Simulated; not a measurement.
# As4KClO6, r2SCAN: a self-consistent calculation at fixed positions

Program: an electronic-structure code (development build), plane waves with its own PAW datasets. The cell is a slab in vacuum. It was generated, and needn't be a real material.

## Input

Lengths are in Å, energies in eV and positions fractional. Keys for the starting density, mixing and convergence are left out.

```yaml
crystal:
  lattice:
    - [9.070684, 0.0, 0.0]
    - [-0.030616, -5.350803, 0.0]
    - [0.0, 0.0, 15.581429]
  atoms:
    - { symbol: As, position: [0.277871, 0.199484, 0.269623] }
    - { symbol: As, position: [0.293871, 0.199115, 0.074887] }
    - { symbol: As, position: [0.694903, 0.195696, 0.269457] }
    - { symbol: As, position: [0.702995, 0.207145, 0.071771] }
    - { symbol: K, position: [0.988658, 0.702154, 0.167442] }
    - { symbol: Cl, position: [0.487859, 0.701636, 0.170289] }
    - { symbol: O, position: [0.184516, 0.460369, 0.025707] }
    - { symbol: O, position: [0.18112, 0.206055, 0.171114] }
    - { symbol: O, position: [0.183497, 0.960713, 0.023762] }
    - { symbol: O, position: [0.810908, 0.459316, 0.023258] }
    - { symbol: O, position: [0.81489, 0.96345, 0.0223] }
    - { symbol: O, position: [0.802734, 0.19986, 0.174626] }
kpoints:
  mp_grid: { grid: [2, 4, 1], shift: [0.0, 0.5, 0.0] }
magnetization:
  spin_polarized: false
scf:
  occupations: { method: fermi_dirac, width: 0.0437 }
  lower_state_search: "off"
hamiltonian:
  pseudopotentials: { kind: paw }
  xc: r2scan
basis:
  ecutwfc: 500
```

## Result

- Free energy: -25481.4696 eV per cell, -2123.4558 eV per atom (its zero depends on the PAW datasets)
- Energy extrapolated to zero smearing: -25481.4229 eV per cell
- Valence electrons: 112
- k-points at the start of the run: 4
- Spin: not polarised

Electrons near each atom are the smooth valence density's integral over a sphere (radii in Å: As 1.40, K 1.40, Cl 1.28, O 0.95). The spheres may overlap, only waves up to 11 Å⁻¹ are summed, and the values aren't ionic charges.

| Atom | Electrons |
|---|---|
| As 1 | 14.03 |
| As 2 | 14.81 |
| As 3 | 14.01 |
| As 4 | 14.81 |
| K 5 | 7.77 |
| Cl 6 | 6.06 |
| O 7 | 5.40 |
| O 8 | 5.74 |
| O 9 | 5.46 |
| O 10 | 5.44 |
| O 11 | 5.44 |
| O 12 | 5.73 |

Long-wave Fourier components of the smooth valence density, as its integral over the cell times exp(-iG·r), in electrons:

| h k l | d, Å | Re | Im |
|---|---|---|---|
| 0 0 1 | 15.581 | 59.7 | -69.5 |
| 1 0 0 | 9.070 | 0.05 | -0.32 |
| 1 0 1 | 7.839 | 5.25 | 4.58 |
| 1 0 -1 | 7.839 | 6.63 | -4.00 |
| 0 0 2 | 7.791 | -1.81 | -43.8 |
| 1 0 2 | 5.910 | 7.66 | -2.26 |
| 1 0 -2 | 5.910 | 8.24 | 3.76 |
| 0 1 0 | 5.351 | 15.0 | -46.8 |
| 0 0 3 | 5.194 | 10.1 | -8.75 |
| 0 1 1 | 5.061 | -28.0 | -28.3 |
| 0 1 -1 | 5.061 | 38.3 | -6.70 |
| 1 -1 0 | 4.620 | -2.77 | -10.1 |
| 1 1 0 | 4.597 | -3.36 | 9.58 |
| 2 0 0 | 4.535 | -51.1 | -3.26 |

This state isn't known to be the ground state.
